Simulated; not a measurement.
# Ca4Si4Cd11, a composed functional: a self-consistent calculation at fixed positions

Program: an electronic-structure code (development build), plane waves with its own PAW datasets. The cell is a crystal's, with a point defect. It was generated, and needn't be a real material.

## Input

Lengths are in Å, energies in eV and positions fractional. Keys for the starting density, mixing and convergence are left out.

```yaml
crystal:
  lattice:
    - [9.178069, 5.184003, -0.090712]
    - [-3.065628, 5.194866, -0.048787]
    - [-3.082527, 1.66802, 5.552399]
  atoms:
    - { symbol: Ca, position: [0.187605, 0.450217, 0.066844] }
    - { symbol: Ca, position: [0.6887, 0.978204, 0.093203] }
    - { symbol: Ca, position: [0.3021, 0.017583, 0.933707] }
    - { symbol: Ca, position: [0.827301, 0.532897, 0.938865] }
    - { symbol: Si, position: [0.071798, 0.80732, 0.448034] }
    - { symbol: Si, position: [0.573091, 0.287617, 0.447813] }
    - { symbol: Si, position: [0.428659, 0.783046, 0.526152] }
    - { symbol: Si, position: [0.922107, 0.236827, 0.527419] }
    - { symbol: Cd, position: [0.311928, 0.515777, 0.704475] }
    - { symbol: Cd, position: [0.807128, 0.040573, 0.726783] }
    - { symbol: Cd, position: [0.606415, 0.492194, 0.69578] }
    - { symbol: Cd, position: [0.445648, 0.934624, 0.73185] }
    - { symbol: Cd, position: [0.979221, 0.478957, 0.723276] }
    - { symbol: Cd, position: [0.207647, 0.980055, 0.282613] }
    - { symbol: Cd, position: [0.732479, 0.498851, 0.252101] }
    - { symbol: Cd, position: [0.403402, 0.521319, 0.317792] }
    - { symbol: Cd, position: [0.910082, 0.064999, 0.300198] }
    - { symbol: Cd, position: [0.037273, 0.508646, 0.284406] }
    - { symbol: Cd, position: [0.536517, 0.096751, 0.25353] }
kpoints:
  mp_grid: { grid: [2, 4, 3], shift: [0.5, 0.5, 0.5] }
magnetization:
  spin_polarized: false
scf:
  occupations: { method: fermi_dirac }
  lower_state_search: "off"
hamiltonian:
  pseudopotentials: { kind: paw }
  xc: { exchange: r2scan, correlation: pbesol }
basis:
  ecutwfc: 500
```

## Result

- Free energy: -100874.7290 eV per cell, -5309.1963 eV per atom (its zero depends on the PAW datasets)
- Energy extrapolated to zero smearing: -100874.5659 eV per cell
- Valence electrons: 276
- k-points at the start of the run: 12
- Spin: not polarised

Electrons near each atom are the smooth valence density's integral over a sphere (radii in Å: Ca 1.40, Si 1.40, Cd 1.40). The spheres may overlap, only waves up to 11 Å⁻¹ are summed, and the values aren't ionic charges.

| Atom | Electrons |
|---|---|
| Ca 1 | 8.95 |
| Ca 2 | 8.92 |
| Ca 3 | 8.81 |
| Ca 4 | 9.10 |
| Si 5 | 4.80 |
| Si 6 | 4.96 |
| Si 7 | 5.44 |
| Si 8 | 4.94 |
| Cd 9 | 19.24 |
| Cd 10 | 19.30 |
| Cd 11 | 19.28 |
| Cd 12 | 19.40 |
| Cd 13 | 19.22 |
| Cd 14 | 19.49 |
| Cd 15 | 19.30 |
| Cd 16 | 19.46 |
| Cd 17 | 19.63 |
| Cd 18 | 19.22 |
| Cd 19 | 19.37 |

Long-wave Fourier components of the smooth valence density, as its integral over the cell times exp(-iG·r), in electrons:

| h k l | d, Å | Re | Im |
|---|---|---|---|
| 1 0 0 | 9.997 | -9.91 | 7.59 |
| 1 0 -1 | 5.683 | 8.42 | 18.1 |
| 0 0 1 | 5.561 | -20.4 | -19.0 |
| 0 1 0 | 5.339 | -22.2 | -11.2 |
| 0 1 1 | 5.264 | -3.06 | -14.4 |
| 1 -1 -1 | 5.024 | 17.2 | -1.56 |
| 2 0 0 | 4.999 | 5.90 | 25.9 |
| 1 1 0 | 4.990 | 3.93 | -3.01 |
| 2 0 -1 | 4.491 | 1.23 | -6.39 |
| 1 -1 0 | 4.471 | -29.1 | 11.0 |
| 1 1 1 | 4.362 | -27.7 | -11.0 |
| 1 0 1 | 4.314 | -2.07 | -10.9 |
| 2 -1 -1 | 3.979 | 15.3 | 1.08 |
| 2 1 0 | 3.914 | -12.0 | 8.04 |

This state isn't known to be the ground state.
